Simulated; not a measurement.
# Se6Cl2Sr2Bi4, PBE: a self-consistent calculation at fixed positions

Program: an electronic-structure code (development build), plane waves with its own PAW datasets. The cell is a slab in vacuum. It was generated, and needn't be a real material.

## Input

Lengths are in Å, energies in eV and positions fractional. Keys for the starting density, mixing and convergence are left out.

```yaml
crystal:
  lattice:
    - [8.512993, 0.0, 0.0]
    - [0.110024, 4.082665, 0.0]
    - [0.0, 0.0, 27.85872465]
  atoms:
    - { symbol: Se, position: [0.854337, 0.109328, 0.57029956] }
    - { symbol: Se, position: [0.85601, 0.667775, 0.44622525] }
    - { symbol: Se, position: [0.155336, 0.161158, 0.36628813] }
    - { symbol: Se, position: [0.55519, 0.594895, 0.6208625] }
    - { symbol: Cl, position: [0.47889, 0.158647, 0.44984366] }
    - { symbol: Cl, position: [0.247417, 0.649343, 0.54743024] }
    - { symbol: Sr, position: [0.749011, 0.99773, 0.6668242] }
    - { symbol: Sr, position: [0.94494, 0.722531, 0.3331758] }
    - { symbol: Se, position: [0.685788, 0.226103, 0.33562822] }
    - { symbol: Se, position: [0.996899, 0.525824, 0.6605196] }
    - { symbol: Bi, position: [0.263863, 0.081132, 0.62360499] }
    - { symbol: Bi, position: [0.399219, 0.685903, 0.35713484] }
    - { symbol: Bi, position: [0.083819, 0.153444, 0.47261961] }
    - { symbol: Bi, position: [0.624319, 0.61885, 0.51075509] }
kpoints:
  mp_grid: { grid: [2, 5, 1], shift: [0.5, 0.0, 0.0] }
magnetization:
  spin_polarized: false
scf:
  occupations: { method: fermi_dirac }
hamiltonian:
  pseudopotentials: { kind: paw }
  xc: pbe
basis:
  ecutwfc: 420
```

## Result

- Free energy: -91654.9287 eV per cell, -6546.7806 eV per atom (its zero depends on the PAW datasets)
- Energy extrapolated to zero smearing: -91654.8267 eV per cell
- Valence electrons: 190
- k-points at the start of the run: 5
- Spin: not polarised

Electrons near each atom are the smooth valence density's integral over a sphere (radii in Å: Se 1.40, Cl 1.28, Sr 1.40, Bi 1.40). The spheres may overlap, only waves up to 11 Å⁻¹ are summed, and the values aren't ionic charges.

| Atom | Electrons |
|---|---|
| Se 1 | 14.80 |
| Se 2 | 14.95 |
| Se 3 | 15.07 |
| Se 4 | 14.99 |
| Cl 5 | 6.15 |
| Cl 6 | 6.16 |
| Sr 7 | 8.17 |
| Sr 8 | 8.10 |
| Se 9 | 14.91 |
| Se 10 | 14.94 |
| Bi 11 | 12.52 |
| Bi 12 | 12.61 |
| Bi 13 | 12.55 |
| Bi 14 | 12.59 |

Long-wave Fourier components of the smooth valence density, as its integral over the cell times exp(-iG·r), in electrons:

| h k l | d, Å | Re | Im |
|---|---|---|---|
| 0 0 1 | 27.859 | -141 | -2.44 |
| 0 0 2 | 13.929 | 33.6 | -0.02 |
| 0 0 3 | 9.286 | 47.7 | 5.60 |
| 1 0 0 | 8.510 | 13.9 | 16.5 |
| 1 0 1 | 8.139 | -14.1 | -9.01 |
| 1 0 -1 | 8.139 | -5.77 | -14.9 |
| 1 0 2 | 7.262 | 9.71 | 6.03 |
| 1 0 -2 | 7.262 | -4.45 | 3.32 |
| 0 0 4 | 6.965 | -52.7 | -6.94 |
| 1 0 3 | 6.274 | -7.10 | -16.3 |
| 1 0 -3 | 6.274 | 6.82 | 5.86 |
| 0 0 5 | 5.572 | 1.86 | -1.09 |
| 1 0 4 | 5.390 | 6.74 | 30.2 |
| 1 0 -4 | 5.390 | 1.52 | -3.20 |

This state isn't known to be the ground state.
